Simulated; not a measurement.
# S6P2Hg2, r2SCAN +U: a self-consistent calculation at fixed positions

Program: an electronic-structure code (development build), plane waves with its own PAW datasets. The cell is strained, with displaced atoms. It was generated, and needn't be a real material.

## Input

Lengths are in Å, energies in eV and positions fractional. Keys for the starting density, mixing and convergence are left out.

```yaml
crystal:
  lattice:
    - [6.189114, -0.047932, -0.02961]
    - [-3.061458, 5.350999, -0.010378]
    - [-1.923851, -1.921942, 6.62865]
  atoms:
    - { symbol: S, position: [0.084355, 0.323498, 0.189816] }
    - { symbol: S, position: [0.919664, 0.664186, 0.81892] }
    - { symbol: S, position: [0.289737, 0.272564, 0.738985] }
    - { symbol: S, position: [0.705155, 0.738072, 0.260135] }
    - { symbol: S, position: [0.492479, 0.139873, 0.269777] }
    - { symbol: S, position: [0.51325, 0.870045, 0.722865] }
    - { symbol: P, position: [0.466786, 0.455799, 0.330334] }
    - { symbol: P, position: [0.544005, 0.545267, 0.660272] }
    - { symbol: Hg, position: [0.872622, 0.234905, 0.657752] }
    - { symbol: Hg, position: [0.115339, 0.738518, 0.337356] }
kpoints:
  mp_grid: { grid: [4, 4, 3], shift: [0.5, 0.5, 0.0] }
magnetization:
  spin_polarized: false
scf:
  occupations: { method: fermi_dirac }
  lower_state_search: "off"
hamiltonian:
  pseudopotentials: { kind: paw }
  xc: r2scan
  hubbard:
    projectors: all-electron-ortho-atomic
    sites: [{ species: Hg, l: d, u_eff: 5.42 }]
basis:
  ecutwfc: 500
```

## Result

- Free energy: -34610.4665 eV per cell, -3461.0467 eV per atom (its zero depends on the PAW datasets)
- Energy extrapolated to zero smearing: -34610.4665 eV per cell
- Valence electrons: 86
- k-points at the start of the run: 24
- Spin: not polarised

Electrons near each atom are the smooth valence density's integral over a sphere (radii in Å: S 1.32, P 1.39, Hg 1.40). The spheres may overlap, only waves up to 11 Å⁻¹ are summed, and the values aren't ionic charges.

| Atom | Electrons |
|---|---|
| S 1 | 5.51 |
| S 2 | 5.48 |
| S 3 | 5.66 |
| S 4 | 5.69 |
| S 5 | 5.44 |
| S 6 | 5.41 |
| P 7 | 5.93 |
| P 8 | 5.71 |
| Hg 9 | 18.65 |
| Hg 10 | 18.56 |

Eigenvalues of the Hubbard occupation matrices (for one spin):

- Hg 9 5d: 0.99 0.99 1.00 1.00 1.00
- Hg 10 5d: 0.99 0.99 1.00 1.00 1.00

Long-wave Fourier components of the smooth valence density, as the integral over the cell of the density times exp(-iG·r), in electrons:

| h k l | d, Å | Re | Im |
|---|---|---|---|
| 0 0 1 | 6.610 | -21.2 | -0.54 |
| 1 -1 0 | 5.326 | -12.5 | 1.19 |
| 0 1 0 | 5.106 | -5.45 | -0.29 |
| 1 0 0 | 4.960 | 14.0 | 1.13 |
| 1 0 -1 | 4.956 | 11.6 | -0.24 |
| 0 1 -1 | 4.749 | -20.6 | -1.68 |
| 1 -1 -1 | 4.376 | 25.9 | -1.70 |
| 1 -1 1 | 3.951 | -7.94 | -0.48 |
| 0 1 1 | 3.577 | 19.0 | 2.16 |
| 1 0 1 | 3.403 | -19.5 | -1.23 |
| 1 0 -2 | 3.399 | -17.7 | -0.66 |
| 0 0 2 | 3.305 | -29.2 | -0.50 |
| 0 1 -2 | 3.226 | 26.6 | 2.05 |
| 1 1 -1 | 3.073 | -27.9 | -2.22 |

This state isn't known to be the ground state.
